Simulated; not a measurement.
# I4W4In4, PBE: a self-consistent calculation at fixed positions

Program: an electronic-structure code (development build), plane waves with its own PAW datasets. The cell is a known structure type with other elements put in, then strained and with its atoms displaced. It was generated, and needn't be a real material.

## Input

Lengths are in Å, energies in eV and positions fractional. Keys for the starting density, mixing and convergence are left out.

```yaml
crystal:
  lattice:
    - [7.68575, -0.041833, 0.020165]
    - [-0.040046, 7.438766, -0.134723]
    - [-3.6173, -0.11071, 7.173242]
  atoms:
    - { symbol: I, position: [0.3209, 0.38807, 0.591184] }
    - { symbol: I, position: [0.652484, 0.886172, 0.880695] }
    - { symbol: I, position: [0.645301, 0.622238, 0.393813] }
    - { symbol: I, position: [0.335412, 0.104626, 0.101299] }
    - { symbol: W, position: [0.803912, 0.361871, 0.058565] }
    - { symbol: W, position: [0.180521, 0.86974, 0.433858] }
    - { symbol: W, position: [0.179125, 0.630928, 0.938959] }
    - { symbol: W, position: [0.805573, 0.149979, 0.564842] }
    - { symbol: In, position: [0.04679, 0.191672, 0.398547] }
    - { symbol: In, position: [0.959479, 0.701331, 0.112996] }
    - { symbol: In, position: [0.961412, 0.79579, 0.603483] }
    - { symbol: In, position: [0.026633, 0.293433, 0.885864] }
kpoints:
  mp_grid: { grid: [3, 3, 3], shift: [0.0, 0.0, 0.5] }
magnetization:
  spin_polarized: false
scf:
  occupations: { method: fermi_dirac }
  lower_state_search: "off"
hamiltonian:
  pseudopotentials: { kind: paw }
  xc: pbe
basis:
  ecutwfc: 420
```

## Result

- Free energy: -93957.9244 eV per cell, -7829.8270 eV per atom (its zero depends on the PAW datasets)
- Energy extrapolated to zero smearing: -93957.4945 eV per cell
- Valence electrons: 176
- k-points at the start of the run: 14
- Spin: not polarised

Electrons near each atom are the smooth valence density's integral over a sphere (radii in Å: I 1.40, W 1.40, In 1.40). The spheres may overlap, only waves up to 11 Å⁻¹ are summed, and the values aren't ionic charges.

| Atom | Electrons |
|---|---|
| I 1 | 15.16 |
| I 2 | 15.06 |
| I 3 | 15.09 |
| I 4 | 15.06 |
| W 5 | 12.01 |
| W 6 | 12.15 |
| W 7 | 12.04 |
| W 8 | 12.06 |
| In 9 | 11.87 |
| In 10 | 11.75 |
| In 11 | 11.71 |
| In 12 | 11.81 |

Long-wave Fourier components of the smooth valence density, as its integral over the cell times exp(-iG·r), in electrons:

| h k l | d, Å | Re | Im |
|---|---|---|---|
| 0 1 0 | 7.435 | 1.17 | 0.27 |
| 0 0 1 | 7.179 | -2.03 | 0.42 |
| 1 0 0 | 6.870 | 31.2 | -0.99 |
| 1 0 -1 | 6.680 | 2.12 | 0.68 |
| 0 1 -1 | 5.261 | -4.40 | 0.01 |
| 1 -1 0 | 5.112 | 9.06 | 1.19 |
| 0 1 1 | 5.073 | -1.10 | 0.20 |
| 1 1 -1 | 4.990 | -3.70 | 0.95 |
| 1 1 0 | 4.982 | -10.1 | -2.39 |
| 1 -1 -1 | 4.948 | -4.14 | 0.30 |
| 1 0 1 | 4.125 | -2.61 | 2.80 |
| 1 0 -2 | 4.002 | 18.3 | -1.79 |
| 2 0 -1 | 3.841 | 0.42 | 3.85 |
| 0 2 0 | 3.717 | -27.3 | -1.17 |

This state isn't known to be the ground state.
